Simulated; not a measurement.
# LiC3O3, r2SCAN: a self-consistent calculation at fixed positions

Program: an electronic-structure code (development build), plane waves with its own PAW datasets. The system is an isolated atom, molecule or cluster in a periodic box.

## Input

Lengths are in Å, energies in eV and positions fractional. Keys for the starting density, mixing and convergence are left out.

```yaml
crystal:
  lattice:
    - [16.677406, 0.0, 0.0]
    - [0.0, 13.605206, 0.0]
    - [0.0, 0.0, 15.488276]
  atoms:
    - { symbol: Li, position: [0.502248037, 0.484012549, 0.540589107] }
    - { symbol: C, position: [0.494019923, 0.54977193, 0.433550624] }
    - { symbol: O, position: [0.499654754, 0.588725649, 0.361271466] }
    - { symbol: C, position: [0.397733089, 0.459351098, 0.604083692] }
    - { symbol: O, position: [0.335512143, 0.44861331, 0.638728534] }
    - { symbol: C, position: [0.605227038, 0.43198755, 0.585388365] }
    - { symbol: O, position: [0.664487857, 0.411274351, 0.61527611] }
kpoints:
  mp_grid: { grid: [1, 1, 1], shift: [0.0, 0.0, 0.0] }
magnetization:
  spin_polarized: false
scf:
  occupations: { method: gaussian, width: 0.0657 }
  lower_state_search: "off"
hamiltonian:
  pseudopotentials: { kind: paw }
  xc: r2scan
total_charge: 1
basis:
  ecutwfc: 500
```

## Result

- Free energy: -2655.0883 eV per cell, -379.2983 eV per atom (its zero depends on the PAW datasets)
- Energy extrapolated to zero smearing: -2655.0883 eV per cell
- Valence electrons: 32
- k-points at the start of the run: 1
- Spin: not polarised

Electrons near each atom are the smooth valence density's integral over a sphere (radii in Å: Li 1.40, C 1.06, O 0.95). The spheres may overlap, only waves up to 11 Å⁻¹ are summed, and the values aren't ionic charges.

| Atom | Electrons |
|---|---|
| Li 1 | 3.37 |
| C 2 | 4.22 |
| O 3 | 5.74 |
| C 4 | 4.52 |
| O 5 | 5.87 |
| C 6 | 4.81 |
| O 7 | 5.97 |

Long-wave Fourier components of the smooth valence density, as its integral over the cell times exp(-iG·r), in electrons:

| h k l | d, Å | Re | Im |
|---|---|---|---|
| 1 0 0 | 16.677 | -24.2 | -0.07 |
| 0 0 1 | 15.488 | -24.1 | 7.22 |
| 0 1 0 | 13.605 | -28.6 | -3.46 |
| 1 0 1 | 11.349 | 19.2 | -2.82 |
| 1 0 -1 | 11.349 | 17.9 | 1.60 |
| 1 1 0 | 10.542 | 23.2 | 1.19 |
| 1 -1 0 | 10.542 | 20.2 | 0.18 |
| 0 1 1 | 10.222 | 29.3 | -4.01 |
| 0 1 -1 | 10.222 | 14.0 | 9.52 |
| 1 1 1 | 8.715 | -24.6 | 2.41 |
| 1 1 -1 | 8.715 | -11.4 | -3.47 |
| 1 -1 1 | 8.715 | -10.7 | 2.39 |
| 1 -1 -1 | 8.715 | -20.0 | -0.92 |
| 2 0 0 | 8.339 | 8.19 | 0.19 |

This state isn't known to be the ground state.
